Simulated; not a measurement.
# LaSiAl2Ru2, r2SCAN0: a self-consistent calculation at fixed positions

Program: an electronic-structure code (development build), plane waves with its own PAW datasets. The cell is a known structure type with other elements put in, at an estimated volume. It was generated, and needn't be a real material.

## Input

Lengths are in Å, energies in eV and positions fractional. Keys for the starting density, mixing and convergence are left out.

```yaml
crystal:
  lattice:
    - [4.405865, 0.0, 0.0]
    - [0.0, 4.405865, 0.0]
    - [0.0, 0.0, 5.923981]
  atoms:
    - { symbol: La, position: [0.0, 0.0, 0.5] }
    - { symbol: Si, position: [0.0, 0.0, 0.0] }
    - { symbol: Al, position: [0.5, 0.5, 0.2537] }
    - { symbol: Al, position: [0.5, 0.5, 0.7463] }
    - { symbol: Ru, position: [0.0, 0.5, 0.0] }
    - { symbol: Ru, position: [0.5, 0.0, 0.0] }
kpoints:
  mp_grid: { grid: [3, 3, 2], shift: [0, 0, 0] }
magnetization:
  spin_polarized: false
scf:
  occupations: { method: gaussian, width: 0.0193 }
hamiltonian:
  pseudopotentials: { kind: paw }
  xc: r2scan0
basis:
  ecutwfc: 500
```

## Result

The hybrid ran on the mesh above. Its free energy and density were then corrected to a 4×4×3 mesh, by adding the change that an r2SCAN run showed between the two meshes.

- Free energy: -19766.2529 eV per cell, -3294.3755 eV per atom (its zero depends on the PAW datasets)
- Valence electrons: 53
- k-points at the start of the run: 6
- Spin: not polarised

Electrons near each atom are the smooth valence density's integral over a sphere (radii in Å: La 1.40, Si 1.40, Al 1.40, Ru 1.40). The spheres may overlap, only waves up to 11 Å⁻¹ are summed, and the values aren't ionic charges.

| Atom | Electrons |
|---|---|
| La 1 | 8.11 |
| Si 2 | 4.59 |
| Al 3 | 2.08 |
| Al 4 | 2.08 |
| Ru 5 | 15.51 |
| Ru 6 | 15.51 |

Long-wave Fourier components of the smooth valence density, as its integral over the cell times exp(-iG·r), in electrons:

| h k l | d, Å | Re | Im |
|---|---|---|---|
| 0 0 1 | 5.924 | 22.6 | 0.00 |
| 0 1 0 | 4.406 | 5.89 | 0.00 |
| 1 0 0 | 4.406 | 5.89 | 0.00 |
| 0 1 1 | 3.535 | -3.40 | 0.00 |
| 0 1 -1 | 3.535 | -3.40 | 0.00 |
| 1 0 1 | 3.535 | -3.40 | 0.00 |
| 1 0 -1 | 3.535 | -3.40 | 0.00 |
| 1 1 0 | 3.115 | -13.7 | 0.00 |
| 1 -1 0 | 3.115 | -13.7 | 0.00 |
| 0 0 2 | 2.962 | 22.8 | 0.00 |
| 1 1 1 | 2.757 | -20.4 | 0.00 |
| 1 1 -1 | 2.757 | -20.4 | 0.00 |
| 1 -1 1 | 2.757 | -20.4 | 0.00 |
| 1 -1 -1 | 2.757 | -20.4 | 0.00 |

This state isn't known to be the ground state.
